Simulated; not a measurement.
# Na4I4, BLYP: a self-consistent calculation at fixed positions

Program: an electronic-structure code (development build), plane waves with its own PAW datasets. The cell is strained, with displaced atoms. It was generated, and needn't be a real material.

## Input

Lengths are in Å, energies in eV and positions fractional. Keys for the starting density, mixing and convergence are left out.

```yaml
crystal:
  lattice:
    - [7.131495, -0.132425, 0.067307]
    - [-0.132678, 7.189287, -0.040189]
    - [0.0684, -0.043063, 7.335935]
  atoms:
    - { symbol: Na, position: [0.19339, 0.242962, 0.245151] }
    - { symbol: Na, position: [0.720889, 0.761702, 0.268817] }
    - { symbol: Na, position: [0.297016, 0.783663, 0.766122] }
    - { symbol: Na, position: [0.764286, 0.277928, 0.741907] }
    - { symbol: I, position: [0.510619, 0.464397, 0.981647] }
    - { symbol: I, position: [0.579159, 0.976471, 0.512734] }
    - { symbol: I, position: [0.05176, 0.513726, 0.544405] }
    - { symbol: I, position: [0.974675, 0.016817, 0.985183] }
kpoints:
  mp_grid: { grid: [3, 3, 3], shift: [0.0, 0.5, 0.0] }
magnetization:
  spin_polarized: false
scf:
  occupations: { method: fermi_dirac }
  lower_state_search: "off"
hamiltonian:
  pseudopotentials: { kind: paw }
  xc: blyp
basis:
  ecutwfc: 420
```

## Result

- Free energy: -36090.5169 eV per cell, -4511.3146 eV per atom (its zero depends on the PAW datasets)
- Energy extrapolated to zero smearing: -36090.5169 eV per cell
- Valence electrons: 104
- k-points at the start of the run: 14
- Spin: not polarised

Electrons near each atom are the smooth valence density's integral over a sphere (radii in Å: Na 1.40, I 1.40). The spheres may overlap, only waves up to 11 Å⁻¹ are summed, and the values aren't ionic charges.

| Atom | Electrons |
|---|---|
| Na 1 | 8.18 |
| Na 2 | 8.29 |
| Na 3 | 8.19 |
| Na 4 | 8.29 |
| I 5 | 15.14 |
| I 6 | 15.19 |
| I 7 | 15.14 |
| I 8 | 15.14 |

Long-wave Fourier components of the smooth valence density, as its integral over the cell times exp(-iG·r), in electrons:

| h k l | d, Å | Re | Im |
|---|---|---|---|
| 0 0 1 | 7.335 | 0.18 | 8.82 |
| 0 1 0 | 7.185 | 1.40 | -1.54 |
| 1 0 0 | 7.127 | 0.63 | 6.65 |
| 0 1 -1 | 5.161 | 0.04 | -4.17 |
| 1 0 1 | 5.159 | -0.24 | -1.95 |
| 1 -1 0 | 5.156 | 1.58 | 15.9 |
| 0 1 1 | 5.105 | 0.10 | -11.5 |
| 1 0 -1 | 5.065 | -0.96 | -0.99 |
| 1 1 0 | 4.969 | 1.24 | 3.70 |
| 1 -1 1 | 4.261 | 49.1 | -41.7 |
| 1 -1 -1 | 4.177 | 43.0 | 19.4 |
| 1 1 1 | 4.124 | 49.1 | 19.0 |
| 1 1 -1 | 4.104 | 49.3 | -32.7 |
| 0 0 2 | 3.667 | 16.8 | -1.35 |

This state isn't known to be the ground state.
